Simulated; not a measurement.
# Be3S3Se2Sb2Hf2, PBE: a self-consistent calculation at fixed positions

Program: an electronic-structure code (development build), plane waves with its own PAW datasets. The cell is a stack of two films. It was generated, and needn't be a real material.

## Input

Lengths are in Å, energies in eV and positions fractional. Keys for the starting density, mixing and convergence are left out.

```yaml
crystal:
  lattice:
    - [3.873307, 0.019568, -0.004933]
    - [-0.927216, -3.533133, -0.143613]
    - [-0.024379, 0.763395, 18.005105]
  atoms:
    - { symbol: Be, position: [0.973529, 0.57174, 0.046575] }
    - { symbol: Be, position: [0.304699, 0.249784, 0.17331] }
    - { symbol: Be, position: [0.644108, 0.922428, 0.299928] }
    - { symbol: S, position: [0.295744, 0.244251, 0.077529] }
    - { symbol: S, position: [0.634317, 0.917225, 0.204209] }
    - { symbol: S, position: [0.967038, 0.586905, 0.331675] }
    - { symbol: Se, position: [0.601666, 0.715491, 0.949288] }
    - { symbol: Se, position: [0.091666, 0.215675, 0.813213] }
    - { symbol: Sb, position: [0.100892, 0.71436, 0.594263] }
    - { symbol: Sb, position: [0.594048, 0.224018, 0.595109] }
    - { symbol: Hf, position: [0.585857, 0.724663, 0.749725] }
    - { symbol: Hf, position: [0.09122, 0.226653, 0.441081] }
kpoints:
  mp_grid: { grid: [5, 5, 1], shift: [0.0, 0.0, 0.0] }
magnetization:
  spin_polarized: false
scf:
  occupations: { method: fermi_dirac }
  lower_state_search: "off"
hamiltonian:
  pseudopotentials: { kind: paw }
  xc: pbe
basis:
  ecutwfc: 420
```

## Result

- Free energy: -58330.6661 eV per cell, -4860.8888 eV per atom (its zero depends on the PAW datasets)
- Energy extrapolated to zero smearing: -58330.5793 eV per cell
- Valence electrons: 138
- k-points at the start of the run: 13
- Spin: not polarised

Electrons near each atom are the smooth valence density's integral over a sphere (radii in Å: Be 1.31, S 1.32, Se 1.40, Sb 1.40, Hf 1.40). The spheres may overlap, only waves up to 11 Å⁻¹ are summed, and the values aren't ionic charges.

| Atom | Electrons |
|---|---|
| Be 1 | 1.64 |
| Be 2 | 2.51 |
| Be 3 | 2.57 |
| S 4 | 5.62 |
| S 5 | 5.62 |
| S 6 | 5.40 |
| Se 7 | 14.75 |
| Se 8 | 15.09 |
| Sb 9 | 13.79 |
| Sb 10 | 13.78 |
| Hf 11 | 23.83 |
| Hf 12 | 23.70 |

Long-wave Fourier components of the smooth valence density, as its integral over the cell times exp(-iG·r), in electrons:

| h k l | d, Å | Re | Im |
|---|---|---|---|
| 0 0 1 | 17.959 | -21.1 | 34.8 |
| 0 0 2 | 8.979 | 0.29 | 6.38 |
| 0 0 3 | 5.986 | -7.35 | -13.7 |
| 0 0 4 | 4.490 | 8.71 | 0.24 |
| 1 0 0 | 3.741 | -0.16 | -0.26 |
| 1 0 -1 | 3.680 | -14.6 | 27.4 |
| 1 0 1 | 3.645 | -30.8 | -4.65 |
| 0 0 5 | 3.592 | 34.5 | 11.4 |
| 0 1 0 | 3.519 | -0.51 | -0.25 |
| 0 1 -1 | 3.509 | 14.9 | 24.2 |
| 1 0 -2 | 3.483 | 9.82 | -28.2 |
| 1 0 2 | 3.424 | 18.0 | 5.30 |
| 0 1 1 | 3.400 | -18.6 | 16.7 |
| 0 1 -2 | 3.373 | -10.8 | -17.6 |

This state isn't known to be the ground state.
